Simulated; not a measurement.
# Si8Na8, a composed functional: a self-consistent calculation at fixed positions

Program: an electronic-structure code (development build), plane waves with its own PAW datasets. The cell is strained, with displaced atoms. It was generated, and needn't be a real material.

## Input

Lengths are in Å, energies in eV and positions fractional. Keys for the starting density, mixing and convergence are left out.

```yaml
crystal:
  lattice:
    - [-0.138214, 6.699672, -0.03932]
    - [6.409453, -3.47816, 0.075384]
    - [-0.885456, 3.423098, -9.38755]
  atoms:
    - { symbol: Si, position: [0.345876, 0.944596, 0.805572] }
    - { symbol: Si, position: [0.159566, 0.551984, 0.734623] }
    - { symbol: Si, position: [0.666319, 0.008195, 0.170788] }
    - { symbol: Si, position: [0.798958, 0.442581, 0.318193] }
    - { symbol: Si, position: [0.198309, 0.869679, 0.654116] }
    - { symbol: Si, position: [0.943016, 0.687337, 0.880131] }
    - { symbol: Si, position: [0.87827, 0.137551, 0.330944] }
    - { symbol: Si, position: [0.049047, 0.362257, 0.146643] }
    - { symbol: Na, position: [0.636005, 0.332485, 0.666328] }
    - { symbol: Na, position: [0.994118, 0.146075, 0.847284] }
    - { symbol: Na, position: [0.299412, 0.637018, 0.340131] }
    - { symbol: Na, position: [0.036368, 0.838758, 0.13995] }
    - { symbol: Na, position: [0.435624, 0.674336, 0.992412] }
    - { symbol: Na, position: [0.753151, 0.83851, 0.55454] }
    - { symbol: Na, position: [0.497327, 0.300306, 0.043874] }
    - { symbol: Na, position: [0.254449, 0.20987, 0.457812] }
kpoints:
  mp_grid: { grid: [3, 3, 2], shift: [0.5, 0.0, 0.5] }
magnetization:
  spin_polarized: false
scf:
  occupations: { method: gaussian, width: 0.0598 }
  lower_state_search: "off"
hamiltonian:
  pseudopotentials: { kind: paw }
  xc: { exchange: { pbe: 0.71, slater: 0.29 }, correlation: pbesol }
basis:
  ecutwfc: 420
```

## Result

- Free energy: -16837.2773 eV per cell, -1052.3298 eV per atom (its zero depends on the PAW datasets)
- Energy extrapolated to zero smearing: -16837.2752 eV per cell
- Valence electrons: 104
- k-points at the start of the run: 9
- Spin: not polarised

Electrons near each atom are the smooth valence density's integral over a sphere (radii in Å: Si 1.40, Na 1.40). The spheres may overlap, only waves up to 11 Å⁻¹ are summed, and the values aren't ionic charges.

| Atom | Electrons |
|---|---|
| Si 1 | 3.77 |
| Si 2 | 3.43 |
| Si 3 | 3.22 |
| Si 4 | 3.30 |
| Si 5 | 3.67 |
| Si 6 | 3.55 |
| Si 7 | 3.42 |
| Si 8 | 3.55 |
| Na 9 | 8.21 |
| Na 10 | 8.27 |
| Na 11 | 8.28 |
| Na 12 | 8.31 |
| Na 13 | 8.35 |
| Na 14 | 8.20 |
| Na 15 | 8.23 |
| Na 16 | 8.24 |

Long-wave Fourier components of the smooth valence density, as the integral over the cell of the density times exp(-iG·r), in electrons:

| h k l | d, Å | Re | Im |
|---|---|---|---|
| 0 0 1 | 9.360 | 4.07 | -0.73 |
| 0 1 0 | 6.308 | 1.11 | -0.71 |
| 1 -1 1 | 5.821 | 1.97 | 0.01 |
| 1 -1 0 | 5.635 | 7.48 | 0.93 |
| 1 0 0 | 5.611 | 0.44 | -6.59 |
| 1 0 1 | 5.504 | -7.39 | -3.62 |
| 0 1 -1 | 5.478 | -6.62 | -0.69 |
| 0 1 1 | 5.014 | 3.30 | 6.21 |
| 0 0 2 | 4.680 | 5.92 | -3.46 |
| 1 -1 2 | 4.456 | -0.86 | 0.59 |
| 1 0 -1 | 4.330 | 6.52 | -1.93 |
| 1 -1 -1 | 4.214 | -6.26 | -2.35 |
| 1 0 2 | 4.186 | -0.84 | 3.87 |
| 0 1 -2 | 3.942 | -3.22 | 3.54 |

This state isn't known to be the ground state.
